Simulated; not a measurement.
# PbBa3OHg, PBE: a self-consistent calculation at fixed positions

Program: an electronic-structure code (development build), plane waves with its own PAW datasets. The cell is a crystal's, with a point defect. It was generated, and needn't be a real material.

## Input

Lengths are in Å, energies in eV and positions fractional. Keys for the starting density, mixing and convergence are left out.

```yaml
crystal:
  lattice:
    - [5.480634, -0.065775, -0.03941]
    - [-0.065775, 5.444843, -0.052669]
    - [-0.03941, -0.052669, 5.481314]
  atoms:
    - { symbol: Pb, position: [0.501544, 0.514835, 0.482885] }
    - { symbol: Ba, position: [0.533825, 0.951769, 0.008802] }
    - { symbol: Ba, position: [0.901383, 0.454604, 0.977315] }
    - { symbol: Ba, position: [0.960524, 0.980165, 0.46793] }
    - { symbol: O, position: [0.018231, 0.992166, 0.024182] }
    - { symbol: Hg, position: [0.491784, 0.100198, 0.558851] }
kpoints:
  mp_grid: { grid: [4, 4, 4], shift: [0.5, 0.5, 0.5] }
magnetization:
  spin_polarized: false
scf:
  occupations: { method: fermi_dirac }
  lower_state_search: "off"
hamiltonian:
  pseudopotentials: { kind: paw }
  xc: pbe
basis:
  ecutwfc: 420
```

## Result

- Free energy: -44134.7232 eV per cell, -7355.7872 eV per atom (its zero depends on the PAW datasets)
- Energy extrapolated to zero smearing: -44134.6681 eV per cell
- Valence electrons: 70
- k-points at the start of the run: 32
- Spin: not polarised

Electrons near each atom are the smooth valence density's integral over a sphere (radii in Å: Pb 1.40, Ba 1.40, O 0.95, Hg 1.40). The spheres may overlap, only waves up to 11 Å⁻¹ are summed, and the values aren't ionic charges.

| Atom | Electrons |
|---|---|
| Pb 1 | 12.42 |
| Ba 2 | 7.60 |
| Ba 3 | 7.44 |
| Ba 4 | 7.58 |
| O 5 | 5.58 |
| Hg 6 | 19.22 |

Long-wave Fourier components of the smooth valence density, as its integral over the cell times exp(-iG·r), in electrons:

| h k l | d, Å | Re | Im |
|---|---|---|---|
| 0 0 1 | 5.480 | -14.9 | 3.31 |
| 1 0 0 | 5.479 | -17.4 | 5.78 |
| 0 1 0 | 5.443 | 15.0 | -7.72 |
| 1 -1 0 | 3.909 | -1.12 | -7.95 |
| 1 0 -1 | 3.904 | 22.7 | 8.07 |
| 0 1 -1 | 3.900 | -5.36 | 4.37 |
| 1 0 1 | 3.846 | 22.7 | -2.54 |
| 0 1 1 | 3.825 | 2.14 | 9.56 |
| 1 1 0 | 3.815 | -1.26 | 4.20 |
| 1 -1 1 | 3.188 | -0.95 | 0.07 |
| 1 -1 -1 | 3.177 | -7.51 | 12.7 |
| 1 1 -1 | 3.167 | -0.41 | -4.39 |
| 1 1 1 | 3.097 | -4.13 | -16.6 |
| 0 0 2 | 2.740 | 27.2 | -6.02 |

This state isn't known to be the ground state.
